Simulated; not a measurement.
# Rb2Br2, PBE: a self-consistent calculation at fixed positions

Program: an electronic-structure code (development build), plane waves with its own PAW datasets. The cell is strained, with displaced atoms. It was generated, and needn't be a real material.

## Input

Lengths are in Å, energies in eV and positions fractional. Keys for the starting density, mixing and convergence are left out.

```yaml
crystal:
  lattice:
    - [-3.350701, -0.045669, 3.35341]
    - [3.308194, -0.025053, 3.310904]
    - [0.020615, 6.749275, -0.070722]
  atoms:
    - { symbol: Rb, position: [0.989059, 0.07198, 0.006338] }
    - { symbol: Rb, position: [0.547578, 0.409603, 0.463879] }
    - { symbol: Br, position: [0.010592, 0.024561, 0.492714] }
    - { symbol: Br, position: [0.486323, 0.583059, 0.042896] }
kpoints:
  mp_grid: { grid: [4, 4, 3], shift: [0.5, 0.0, 0.5] }
magnetization:
  spin_polarized: false
scf:
  occupations: { method: fermi_dirac }
  lower_state_search: "off"
hamiltonian:
  pseudopotentials: { kind: paw }
  xc: pbe
basis:
  ecutwfc: 420
```

## Result

- Free energy: -12107.3776 eV per cell, -3026.8444 eV per atom (its zero depends on the PAW datasets)
- Energy extrapolated to zero smearing: -12107.3776 eV per cell
- Valence electrons: 32
- k-points at the start of the run: 24
- Spin: not polarised

Electrons near each atom are the smooth valence density's integral over a sphere (radii in Å: Rb 1.40, Br 1.40). The spheres may overlap, only waves up to 11 Å⁻¹ are summed, and the values aren't ionic charges.

| Atom | Electrons |
|---|---|
| Rb 1 | 7.47 |
| Rb 2 | 7.53 |
| Br 3 | 6.16 |
| Br 4 | 6.14 |

Long-wave Fourier components of the smooth valence density, as its integral over the cell times exp(-iG·r), in electrons:

| h k l | d, Å | Re | Im |
|---|---|---|---|
| 0 0 1 | 6.748 | -0.05 | -3.87 |
| 1 0 0 | 4.740 | 0.27 | 1.50 |
| 0 1 0 | 4.680 | 0.95 | -4.33 |
| 1 0 -1 | 3.914 | 1.92 | -3.18 |
| 0 1 -1 | 3.865 | 1.86 | 1.54 |
| 1 0 1 | 3.844 | 2.47 | 0.63 |
| 0 1 1 | 3.827 | 1.44 | 4.76 |
| 0 0 2 | 3.374 | 15.7 | 0.22 |
| 1 1 0 | 3.331 | 15.5 | -2.76 |
| 1 -1 0 | 3.329 | 13.5 | 1.08 |
| 1 1 -1 | 3.013 | -0.19 | -1.30 |
| 1 -1 -1 | 2.993 | 0.57 | 8.00 |
| 1 -1 1 | 2.979 | 0.21 | 4.92 |
| 1 1 1 | 2.963 | -0.51 | -4.98 |

This state isn't known to be the ground state.
